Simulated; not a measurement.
# Li3LaBi2, PBEsol: a self-consistent calculation at fixed positions

Program: an electronic-structure code (development build), plane waves with its own PAW datasets. The cell is a slab in vacuum. It was generated, and needn't be a real material.

## Input

Lengths are in Å, energies in eV and positions fractional. Keys for the starting density, mixing and convergence are left out.

```yaml
crystal:
  lattice:
    - [4.752889, 0.0, 0.0]
    - [0.142742, -7.494403, 0.0]
    - [0.0, 0.0, 12.760037]
  atoms:
    - { symbol: Li, position: [0.252671, 0.642578, 0.059488] }
    - { symbol: Li, position: [0.247751, 0.35051, 0.261305] }
    - { symbol: Li, position: [0.780709, 0.487919, 0.157682] }
    - { symbol: La, position: [0.725391, 0.973374, 0.145713] }
    - { symbol: Bi, position: [0.258839, 0.259837, 0.045916] }
    - { symbol: Bi, position: [0.231003, 0.715719, 0.262582] }
kpoints:
  mp_grid: { grid: [4, 3, 1], shift: [0.0, 0.0, 0.0] }
magnetization:
  spin_polarized: false
scf:
  occupations: { method: gaussian, width: 0.0125 }
  lower_state_search: "off"
hamiltonian:
  pseudopotentials: { kind: paw }
  xc: pbesol
basis:
  ecutwfc: 420
```

## Result

- Free energy: -31254.4925 eV per cell, -5209.0821 eV per atom (its zero depends on the PAW datasets)
- Energy extrapolated to zero smearing: -31254.4919 eV per cell
- Valence electrons: 50
- k-points at the start of the run: 7
- Spin: not polarised

Electrons near each atom are the smooth valence density's integral over a sphere (radii in Å: Li 1.40, La 1.40, Bi 1.40). The spheres may overlap, only waves up to 11 Å⁻¹ are summed, and the values aren't ionic charges.

| Atom | Electrons |
|---|---|
| Li 1 | 2.60 |
| Li 2 | 2.54 |
| Li 3 | 2.49 |
| La 4 | 8.10 |
| Bi 5 | 12.88 |
| Bi 6 | 12.93 |

Long-wave Fourier components of the smooth valence density, as its integral over the cell times exp(-iG·r), in electrons:

| h k l | d, Å | Re | Im |
|---|---|---|---|
| 0 0 1 | 12.760 | 23.0 | -32.9 |
| 0 1 0 | 7.494 | -0.73 | 0.96 |
| 0 1 1 | 6.462 | 10.5 | -10.3 |
| 0 1 -1 | 6.462 | -7.01 | -11.5 |
| 0 0 2 | 6.380 | -5.85 | -17.0 |
| 0 1 2 | 4.858 | -4.41 | -21.9 |
| 0 1 -2 | 4.858 | 6.98 | -14.3 |
| 1 0 0 | 4.752 | 0.12 | -18.4 |
| 1 0 1 | 4.453 | -11.4 | -7.31 |
| 1 0 -1 | 4.453 | 9.19 | -5.87 |
| 0 0 3 | 4.253 | 2.36 | -0.47 |
| 1 1 0 | 4.048 | -2.63 | 10.5 |
| 1 -1 0 | 3.979 | -0.43 | 7.23 |
| 1 1 1 | 3.859 | -2.09 | 0.15 |

This state isn't known to be the ground state.
